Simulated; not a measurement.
# Nd2B12, BLYP: a self-consistent calculation at fixed positions

Program: an electronic-structure code (development build), plane waves with its own PAW datasets. The cell is a slab in vacuum. It was generated, and needn't be a real material.

## Input

Lengths are in Å, energies in eV and positions fractional. Keys for the starting density, mixing and convergence are left out.

```yaml
crystal:
  lattice:
    - [4.087723, 0.0, 0.0]
    - [0.042217, -4.036333, 0.0]
    - [0.0, 0.0, 24.00658425]
  atoms:
    - { symbol: Nd, position: [0.012595, 0.023311, 0.38716507] }
    - { symbol: Nd, position: [0.989645, 0.001365, 0.55596807] }
    - { symbol: B, position: [0.241365, 0.509771, 0.47035312] }
    - { symbol: B, position: [0.238575, 0.46075, 0.64593047] }
    - { symbol: B, position: [0.493642, 0.510008, 0.41684197] }
    - { symbol: B, position: [0.519466, 0.507107, 0.59484839] }
    - { symbol: B, position: [0.781063, 0.49018, 0.46668709] }
    - { symbol: B, position: [0.784641, 0.482477, 0.64323014] }
    - { symbol: B, position: [0.507259, 0.507773, 0.35406953] }
    - { symbol: B, position: [0.507853, 0.515139, 0.51933671] }
    - { symbol: B, position: [0.480359, 0.198098, 0.4764692] }
    - { symbol: B, position: [0.512811, 0.220732, 0.63495625] }
    - { symbol: B, position: [0.49573, 0.759507, 0.47641133] }
    - { symbol: B, position: [0.515205, 0.809897, 0.64300589] }
kpoints:
  mp_grid: { grid: [5, 5, 1], shift: [0.0, 0.5, 0.0] }
magnetization:
  spin_polarized: false
scf:
  occupations: { method: fermi_dirac }
  lower_state_search: "off"
hamiltonian:
  pseudopotentials: { kind: paw }
  xc: blyp
efield:
  axis: 3
  dipole_correction: true
basis:
  ecutwfc: 420
```

## Result

- Free energy: -16570.8736 eV per cell, -1183.6338 eV per atom (its zero depends on the PAW datasets)
- Energy extrapolated to zero smearing: -16570.3668 eV per cell
- Valence electrons: 64
- k-points at the start of the run: 13
- Spin: not polarised

Electrons near each atom are the smooth valence density's integral over a sphere (radii in Å: Nd 1.40, B 1.15). The spheres may overlap, only waves up to 11 Å⁻¹ are summed, and the values aren't ionic charges.

| Atom | Electrons |
|---|---|
| Nd 1 | 11.47 |
| Nd 2 | 11.51 |
| B 3 | 4.15 |
| B 4 | 3.36 |
| B 5 | 3.86 |
| B 6 | 3.96 |
| B 7 | 3.72 |
| B 8 | 3.49 |
| B 9 | 2.78 |
| B 10 | 4.13 |
| B 11 | 3.69 |
| B 12 | 4.10 |
| B 13 | 4.35 |
| B 14 | 3.31 |

Long-wave Fourier components of the smooth valence density, as the integral over the cell of the density times exp(-iG·r), in electrons:

| h k l | d, Å | Re | Im |
|---|---|---|---|
| 0 0 1 | 24.007 | -52.3 | 1.15 |
| 0 0 2 | 12.003 | 24.8 | -0.92 |
| 0 0 3 | 8.002 | 1.20 | -0.34 |
| 0 0 4 | 6.002 | -13.1 | 0.80 |
| 0 0 5 | 4.801 | 10.0 | 0.94 |
| 1 0 0 | 4.088 | 2.44 | 0.25 |
| 0 1 0 | 4.036 | 3.44 | -1.63 |
| 1 0 1 | 4.029 | -3.50 | -3.62 |
| 1 0 -1 | 4.029 | -1.50 | 3.24 |
| 0 0 6 | 4.001 | -0.78 | -4.03 |
| 0 1 1 | 3.981 | -3.48 | -1.62 |
| 0 1 -1 | 3.981 | -3.28 | 3.82 |
| 1 0 2 | 3.869 | 3.60 | 3.92 |
| 1 0 -2 | 3.869 | 0.39 | -3.78 |

This state isn't known to be the ground state. Spin polarisation was switched off, and a magnetic state may lie much lower.
